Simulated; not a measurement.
# Gd2O4, r2SCAN: a self-consistent calculation at fixed positions

Program: an electronic-structure code (development build), plane waves with its own PAW datasets. The cell is a known structure type with other elements put in, then strained and with its atoms displaced. It was generated, and needn't be a real material.

## Input

Lengths are in Å, energies in eV and positions fractional. Keys for the starting density, mixing and convergence are left out.

```yaml
crystal:
  lattice:
    - [5.056057, 0.025429, 0.066315]
    - [0.025429, 5.147043, 0.044762]
    - [0.046495, 0.031383, 3.586905]
  atoms:
    - { symbol: Gd, position: [0.007568, 0.989894, 0.995538] }
    - { symbol: Gd, position: [0.507624, 0.500851, 0.494414] }
    - { symbol: O, position: [0.304903, 0.303446, 0.013433] }
    - { symbol: O, position: [0.191666, 0.80476, 0.487546] }
    - { symbol: O, position: [0.693603, 0.698083, 0.999345] }
    - { symbol: O, position: [0.807639, 0.195316, 0.487185] }
kpoints:
  mp_grid: { grid: [4, 4, 5], shift: [0.0, 0.0, 0.5] }
magnetization:
  spin_polarized: false
scf:
  occupations: { method: gaussian, width: 0.0118 }
  lower_state_search: standard
hamiltonian:
  pseudopotentials: { kind: paw }
  xc: r2scan
basis:
  ecutwfc: 500
```

## Result

- Free energy: -20957.1512 eV per cell, -3492.8585 eV per atom (its zero depends on the PAW datasets)
- Energy extrapolated to zero smearing: -20957.1512 eV per cell
- Valence electrons: 60
- k-points at the start of the run: 42
- Spin: not polarised

Electrons near each atom are the smooth valence density's integral over a sphere (radii in Å: Gd 1.40, O 0.95). The spheres may overlap, only waves up to 11 Å⁻¹ are summed, and the values aren't ionic charges.

| Atom | Electrons |
|---|---|
| Gd 1 | 15.89 |
| Gd 2 | 15.88 |
| O 3 | 5.62 |
| O 4 | 5.65 |
| O 5 | 5.65 |
| O 6 | 5.63 |

Long-wave Fourier components of the smooth valence density, as its integral over the cell times exp(-iG·r), in electrons:

| h k l | d, Å | Re | Im |
|---|---|---|---|
| 0 1 0 | 5.146 | 0.10 | 0.99 |
| 1 0 0 | 5.055 | 0.15 | 0.00 |
| 1 1 0 | 3.624 | 26.0 | -0.42 |
| 1 -1 0 | 3.589 | 26.0 | -1.75 |
| 0 0 1 | 3.586 | 0.02 | -1.29 |
| 0 1 1 | 2.966 | 14.2 | 1.15 |
| 1 0 1 | 2.961 | 13.9 | -0.45 |
| 0 1 -1 | 2.918 | 14.8 | 0.10 |
| 1 0 -1 | 2.889 | 14.2 | -1.45 |
| 1 1 1 | 2.589 | -14.2 | 0.15 |
| 0 2 0 | 2.573 | 5.48 | 1.12 |
| 1 -1 1 | 2.545 | 14.0 | -0.41 |
| 1 -1 -1 | 2.529 | 13.9 | -0.62 |
| 2 0 0 | 2.527 | 5.76 | -1.80 |

This state isn't known to be the ground state.
